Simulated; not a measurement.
# Ti4Sb4Al2S4Li2, PBE: a self-consistent calculation at fixed positions

Program: an electronic-structure code (development build), plane waves with its own PAW datasets. The cell is a stack of two films. It was generated, and needn't be a real material.

## Input

Lengths are in Å, energies in eV and positions fractional. Keys for the starting density, mixing and convergence are left out.

```yaml
crystal:
  lattice:
    - [3.797803, 0.011294, -0.002004]
    - [-0.018388, -6.161497, -0.018817]
    - [-0.007359, 0.042439, 13.918578]
  atoms:
    - { symbol: Ti, position: [0.79114, 0.47349, 0.039011] }
    - { symbol: Ti, position: [0.299549, 0.459019, 0.323481] }
    - { symbol: Ti, position: [0.758052, 0.955078, 0.047962] }
    - { symbol: Ti, position: [0.272144, 0.961121, 0.333536] }
    - { symbol: Sb, position: [0.290202, 0.199209, 0.13441] }
    - { symbol: Sb, position: [0.771553, 0.205287, 0.415211] }
    - { symbol: Sb, position: [0.78233, 0.703213, 0.227745] }
    - { symbol: Sb, position: [0.285691, 0.705289, 0.511671] }
    - { symbol: Al, position: [0.127528, 0.5291, 0.671444] }
    - { symbol: Al, position: [0.615323, 0.533236, 0.867866] }
    - { symbol: S, position: [0.592566, 0.767614, 0.730782] }
    - { symbol: S, position: [0.12053, 0.767531, 0.929416] }
    - { symbol: S, position: [0.646231, 0.287831, 0.600736] }
    - { symbol: S, position: [0.099183, 0.294823, 0.792794] }
    - { symbol: Li, position: [0.118253, 0.007644, 0.657264] }
    - { symbol: Li, position: [0.637855, 0.007778, 0.869657] }
kpoints:
  mp_grid: { grid: [5, 3, 2], shift: [0.0, 0.0, 0.5] }
magnetization:
  spin_polarized: false
scf:
  occupations: { method: fermi_dirac }
  lower_state_search: "off"
hamiltonian:
  pseudopotentials: { kind: paw }
  xc: pbe
basis:
  ecutwfc: 420
```

## Result

- Free energy: -41036.2377 eV per cell, -2564.7649 eV per atom (its zero depends on the PAW datasets)
- Energy extrapolated to zero smearing: -41036.0726 eV per cell
- Valence electrons: 144
- k-points at the start of the run: 15
- Spin: not polarised

Electrons near each atom are the smooth valence density's integral over a sphere (radii in Å: Ti 1.40, Sb 1.40, Al 1.40, S 1.32, Li 1.40). The spheres may overlap, only waves up to 11 Å⁻¹ are summed, and the values aren't ionic charges.

| Atom | Electrons |
|---|---|
| Ti 1 | 10.76 |
| Ti 2 | 10.81 |
| Ti 3 | 10.87 |
| Ti 4 | 10.82 |
| Sb 5 | 13.28 |
| Sb 6 | 13.24 |
| Sb 7 | 13.26 |
| Sb 8 | 13.11 |
| Al 9 | 2.29 |
| Al 10 | 2.20 |
| S 11 | 5.43 |
| S 12 | 5.41 |
| S 13 | 5.30 |
| S 14 | 5.42 |
| Li 15 | 2.71 |
| Li 16 | 2.83 |

Long-wave Fourier components of the smooth valence density, as its integral over the cell times exp(-iG·r), in electrons:

| h k l | d, Å | Re | Im |
|---|---|---|---|
| 0 0 1 | 13.918 | -1.65 | -32.2 |
| 0 0 2 | 6.959 | 4.50 | 0.54 |
| 0 1 0 | 6.161 | -0.26 | 1.84 |
| 0 1 -1 | 5.647 | 6.25 | 1.17 |
| 0 1 1 | 5.621 | -1.18 | -2.52 |
| 0 0 3 | 4.639 | 7.70 | -13.4 |
| 0 1 -2 | 4.627 | 1.77 | -2.92 |
| 0 1 2 | 4.599 | 1.71 | -0.97 |
| 1 0 0 | 3.798 | -2.18 | 0.96 |
| 0 1 -3 | 3.717 | 26.2 | 7.19 |
| 0 1 3 | 3.695 | -23.4 | -11.8 |
| 1 0 -1 | 3.665 | 8.26 | 15.4 |
| 1 0 1 | 3.663 | 4.60 | 18.7 |
| 0 0 4 | 3.480 | 0.58 | -14.2 |

This state isn't known to be the ground state.
